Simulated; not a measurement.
# RuO2, r2SCAN +U with spin-orbit coupling: a self-consistent calculation at fixed positions

Program: an electronic-structure code (development build), plane waves with its own PAW datasets. The cell is a crystal's, with a point defect. It was generated, and needn't be a real material.

## Input

Lengths are in Å, energies in eV and positions fractional. Keys for the starting density, mixing and convergence are left out.

```yaml
crystal:
  lattice:
    - [1.398546, 2.508128, -0.075281]
    - [-1.501863, 2.567779, -0.004121]
    - [-0.09517, -1.775463, 5.469968]
  atoms:
    - { symbol: Ru, position: [0.499426, 0.500134, 0.505651], spin: 2, spin_axis: [0.93798, -0.34603, 0.02143] }
    - { symbol: O, position: [0.229105, 0.237935, 0.714292] }
    - { symbol: O, position: [0.774932, 0.744748, 0.29945] }
kpoints:
  mp_grid: { grid: [7, 7, 4], shift: [0.5, 0.0, 0.0] }
magnetization:
  noncollinear: true
  spin_orbit: true
scf:
  occupations: { method: gaussian, width: 0.2342 }
hamiltonian:
  pseudopotentials: { kind: paw_fr }
  xc: r2scan
  hubbard:
    projectors: all-electron-ortho-atomic
    sites: [{ species: Ru, l: d, u_eff: 1.25 }]
basis:
  ecutwfc: 500
```

## Result

- Free energy: -7017.4980 eV per cell, -2339.1660 eV per atom (its zero depends on the PAW datasets)
- Energy extrapolated to zero smearing: -7017.4872 eV per cell
- Valence electrons: 28
- k-points at the start of the run: 196
- Spin: spinor wavefunctions
- Total spin moment of the cell: about (1.9, -0.7, 0.0) μB

Electrons near each atom are the smooth valence density's integral over a sphere (radii in Å: Ru 1.40, O 0.95). The spheres may overlap, only waves up to 11 Å⁻¹ are summed, and the values aren't ionic charges. The spin moments are the program's own, under a smooth weight round each atom that overlaps its neighbours', so an atom can show some of a neighbour's spin and they needn't add up to the total.

| Atom | Electrons | Spin moment (x, y, z), μB |
|---|---|---|
| Ru 1 | 15.64 | 1.29, -0.48, 0.03 |
| O 2 | 5.68 | 0.38, -0.14, 0.01 |
| O 3 | 5.69 | 0.39, -0.14, 0.01 |

Eigenvalues of the Hubbard occupation matrices (spin and orbital together):

- Ru 1 4d: 0.38 0.39 0.43 0.45 0.45 0.55 0.64 0.99 0.99 0.99

Long-wave Fourier components of the smooth valence density, as its integral over the cell times exp(-iG·r), in electrons:

| h k l | d, Å | Re | Im |
|---|---|---|---|
| 0 0 1 | 5.436 | -16.1 | 0.59 |
| 0 0 2 | 2.718 | 1.63 | -0.01 |
| 0 1 0 | 2.541 | -7.86 | 0.02 |
| 1 1 -1 | 2.518 | -7.15 | -0.24 |
| 0 1 -1 | 2.425 | 0.38 | -0.45 |
| 1 0 0 | 2.422 | -6.53 | -0.04 |
| 1 0 -1 | 2.403 | 0.16 | 0.07 |
| 1 1 0 | 2.399 | 0.21 | -0.29 |
| 0 1 1 | 2.196 | 13.1 | -0.17 |
| 1 1 -2 | 2.185 | 12.8 | 1.28 |
| 1 0 1 | 2.061 | 11.8 | -0.51 |
| 1 0 -2 | 2.027 | -3.60 | -0.27 |
| 0 1 -2 | 1.988 | -2.83 | 0.01 |
| 1 1 1 | 1.971 | -3.19 | 0.19 |

This state isn't known to be the ground state.
